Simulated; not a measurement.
# FLi, PBE: a self-consistent calculation at fixed positions

Program: an electronic-structure code (development build), plane waves with its own PAW datasets. The system is an isolated atom, molecule or cluster in a periodic box.

## Input

Lengths are in Å, energies in eV and positions fractional. Keys for the starting density, mixing and convergence are left out.

```yaml
crystal:
  lattice:
    - [10.710295, 0.0, 0.0]
    - [0.0, 9.297698, 0.0]
    - [0.0, 0.0, 9.608574]
  atoms:
    - { symbol: F, position: [0.078396, 0.318244, 0.95541] }
    - { symbol: Li, position: [0.889694, 0.280517, 0.892141] }
kpoints:
  mp_grid: { grid: [1, 1, 1], shift: [0.0, 0.0, 0.0] }
magnetization:
  spin_polarized: false
scf:
  occupations: { method: fermi_dirac }
  lower_state_search: "off"
hamiltonian:
  pseudopotentials: { kind: paw }
  xc: pbe
basis:
  ecutwfc: 420
```

## Result

- Free energy: -1012.5796 eV per cell, -506.2898 eV per atom (its zero depends on the PAW datasets)
- Energy extrapolated to zero smearing: -1012.5796 eV per cell
- Valence electrons: 10
- k-points at the start of the run: 1
- Spin: not polarised

Electrons near each atom are the smooth valence density's integral over a sphere (radii in Å: F 0.96, Li 1.40). The spheres may overlap, only waves up to 11 Å⁻¹ are summed, and the values aren't ionic charges.

| Atom | Electrons |
|---|---|
| F 1 | 6.60 |
| Li 2 | 2.23 |

Long-wave Fourier components of the smooth valence density, as its integral over the cell times exp(-iG·r), in electrons:

| h k l | d, Å | Re | Im |
|---|---|---|---|
| 1 0 0 | 10.710 | 8.39 | -2.23 |
| 0 0 1 | 9.609 | 8.90 | 3.42 |
| 0 1 0 | 9.298 | -3.53 | -8.91 |
| 1 0 1 | 7.152 | 7.65 | 0.55 |
| 1 0 -1 | 7.152 | 7.34 | -5.08 |
| 1 1 0 | 7.021 | -4.83 | -6.31 |
| 1 -1 0 | 7.021 | -1.16 | 8.62 |
| 0 1 1 | 6.682 | -0.10 | -9.01 |
| 0 1 -1 | 6.682 | -6.30 | -6.83 |
| 1 1 1 | 5.669 | -2.30 | -6.52 |
| 1 1 -1 | 5.669 | -6.94 | -4.58 |
| 1 -1 1 | 5.669 | -3.60 | 6.92 |
| 1 -1 -1 | 5.669 | 1.95 | 8.62 |
| 2 0 0 | 5.355 | 4.38 | -3.78 |

This state isn't known to be the ground state.
